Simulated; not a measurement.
# Cu2S2Fe2O2, PBE +U: a self-consistent calculation at fixed positions

Program: an electronic-structure code (development build), plane waves with its own PAW datasets. The cell matches entry 7129253 of the Crystallography Open Database, at 0.981 times its volume per atom.

## Input

Lengths are in Å, energies in eV and positions fractional. Keys for the starting density, mixing and convergence are left out.

```yaml
crystal:
  lattice:
    - [3.79708435, 0.0, 0.0]
    - [0.0, 3.79708435, 0.0]
    - [0.0, 0.0, 8.5888679]
  atoms:
    - { symbol: Cu, position: [0.75, 0.25, 0.5] }
    - { symbol: Cu, position: [0.25, 0.75, 0.5] }
    - { symbol: S, position: [0.25, 0.25, 0.3442] }
    - { symbol: S, position: [0.75, 0.75, 0.6558] }
    - { symbol: Fe, position: [0.25, 0.75, 0.0] }
    - { symbol: Fe, position: [0.75, 0.25, 0.0] }
    - { symbol: O, position: [0.25, 0.25, 0.9256] }
    - { symbol: O, position: [0.75, 0.75, 0.0744] }
kpoints:
  mp_grid: { grid: [5, 5, 2], shift: [0.5, 0.5, 0.5] }
magnetization:
  spin_polarized: true
scf:
  occupations: { method: fermi_dirac }
hamiltonian:
  pseudopotentials: { kind: paw }
  xc: pbe
  hubbard: { projectors: atomic, sites: [{ species: Fe, l: d, u_eff: 4.56 }] }
basis:
  ecutwfc: 420
```

## Result

- Free energy: -25145.1104 eV per cell, -3143.1388 eV per atom (its zero depends on the PAW datasets)
- Energy extrapolated to zero smearing: -25145.0345 eV per cell
- Valence electrons: 94
- k-points at the start of the run: 25 (the crystal's symmetry wasn't imposed)
- Spin: collinear
- Total spin moment of the cell: about 0.0 μB

Electrons near each atom are the smooth valence density's integral over a sphere (radii in Å: Cu 1.40, S 1.32, Fe 1.40, O 0.95). The spheres may overlap, only waves up to 11 Å⁻¹ are summed, and the values aren't ionic charges. The spin moments are the program's own, from other spheres that don't overlap.

| Atom | Electrons | Spin moment, μB |
|---|---|---|
| Cu 1 | 18.84 | 0.00 |
| Cu 2 | 18.84 | 0.00 |
| S 3 | 5.33 | 0.00 |
| S 4 | 5.33 | 0.00 |
| Fe 5 | 15.72 | -3.29 |
| Fe 6 | 15.72 | 3.29 |
| O 7 | 5.73 | 0.00 |
| O 8 | 5.73 | 0.00 |

Long-wave Fourier components of the smooth valence density, as its integral over the cell times exp(-iG·r), in electrons:

| h k l | d, Å | Re | Im |
|---|---|---|---|
| 0 0 1 | 8.589 | -1.91 | 0.00 |
| 0 0 2 | 4.294 | 62.2 | 0.00 |
| 0 1 1 | 3.473 | -0.87 | 0.00 |
| 0 1 -1 | 3.473 | 0.87 | 0.00 |
| 1 0 1 | 3.473 | -0.87 | 0.00 |
| 1 0 -1 | 3.473 | 0.87 | 0.00 |
| 0 0 3 | 2.863 | -0.47 | 0.00 |
| 0 1 2 | 2.845 | 11.4 | 0.00 |
| 0 1 -2 | 2.845 | -11.4 | 0.00 |
| 1 0 2 | 2.845 | 11.4 | 0.00 |
| 1 0 -2 | 2.845 | -11.4 | 0.00 |
| 1 1 0 | 2.685 | 36.2 | 0.00 |
| 1 -1 0 | 2.685 | -36.2 | 0.00 |
| 1 1 1 | 2.563 | -11.2 | 0.00 |

This state isn't known to be the ground state.
